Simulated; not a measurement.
# Fe2Sn2Ru4, a composed functional: a self-consistent calculation at fixed positions

Program: an electronic-structure code (development build), plane waves with its own PAW datasets. The cell is disordered. It was generated, and needn't be a real material.

## Input

Lengths are in Å, energies in eV and positions fractional. Keys for the starting density, mixing and convergence are left out.

```yaml
crystal:
  lattice:
    - [5.113621, 0.357491, 0.257667]
    - [0.597242, 4.725063, 1.718047]
    - [0.412316, 0.047572, 5.314807]
  atoms:
    - { symbol: Fe, position: [0.888915, 0.668611, 0.286898] }
    - { symbol: Fe, position: [0.257869, 0.915177, 0.058213] }
    - { symbol: Sn, position: [0.134307, 0.495175, 0.895398] }
    - { symbol: Sn, position: [0.424935, 0.82406, 0.494328] }
    - { symbol: Ru, position: [0.638455, 0.372676, 0.848209] }
    - { symbol: Ru, position: [0.712707, 0.867032, 0.826525] }
    - { symbol: Ru, position: [0.4569, 0.403737, 0.310097] }
    - { symbol: Ru, position: [0.067836, 0.192155, 0.615129] }
kpoints:
  mp_grid: { grid: [4, 4, 4], shift: [0.5, 0.0, 0.5] }
magnetization:
  spin_polarized: false
scf:
  occupations: { method: fermi_dirac }
  lower_state_search: "off"
hamiltonian:
  pseudopotentials: { kind: paw }
  xc: { exchange: { rpbe: 0.75, b88: 0.25 }, correlation: pbesol }
basis:
  ecutwfc: 420
```

## Result

- Free energy: -44650.1722 eV per cell, -5581.2715 eV per atom (its zero depends on the PAW datasets)
- Energy extrapolated to zero smearing: -44649.9324 eV per cell
- Valence electrons: 124
- k-points at the start of the run: 32
- Spin: not polarised

Electrons near each atom are the smooth valence density's integral over a sphere (radii in Å: Fe 1.40, Sn 1.40, Ru 1.40). The spheres may overlap, only waves up to 11 Å⁻¹ are summed, and the values aren't ionic charges.

| Atom | Electrons |
|---|---|
| Fe 1 | 15.73 |
| Fe 2 | 15.95 |
| Sn 3 | 12.72 |
| Sn 4 | 12.88 |
| Ru 5 | 15.44 |
| Ru 6 | 15.43 |
| Ru 7 | 15.21 |
| Ru 8 | 15.41 |

Long-wave Fourier components of the smooth valence density, as the integral over the cell of the density times exp(-iG·r), in electrons:

| h k l | d, Å | Re | Im |
|---|---|---|---|
| 1 0 0 | 5.020 | -4.77 | -4.51 |
| 0 0 1 | 4.973 | 6.55 | 6.65 |
| 0 1 0 | 4.666 | -7.18 | 9.42 |
| 0 1 1 | 4.186 | 13.2 | 12.8 |
| 1 1 0 | 3.742 | -4.55 | -7.41 |
| 1 0 1 | 3.647 | -7.40 | 3.25 |
| 1 1 1 | 3.590 | 9.85 | 9.24 |
| 1 0 -1 | 3.428 | 9.90 | -3.76 |
| 1 -1 0 | 3.165 | 4.92 | -7.78 |
| 0 1 -1 | 2.940 | -12.4 | -2.84 |
| 1 -1 -1 | 2.937 | 13.9 | -9.39 |
| 1 1 -1 | 2.616 | -2.62 | 7.54 |
| 0 1 2 | 2.590 | 12.1 | -20.4 |
| 2 0 0 | 2.510 | -1.48 | -3.49 |

This state isn't known to be the ground state. Spin polarisation was switched off, and a magnetic state may lie much lower.
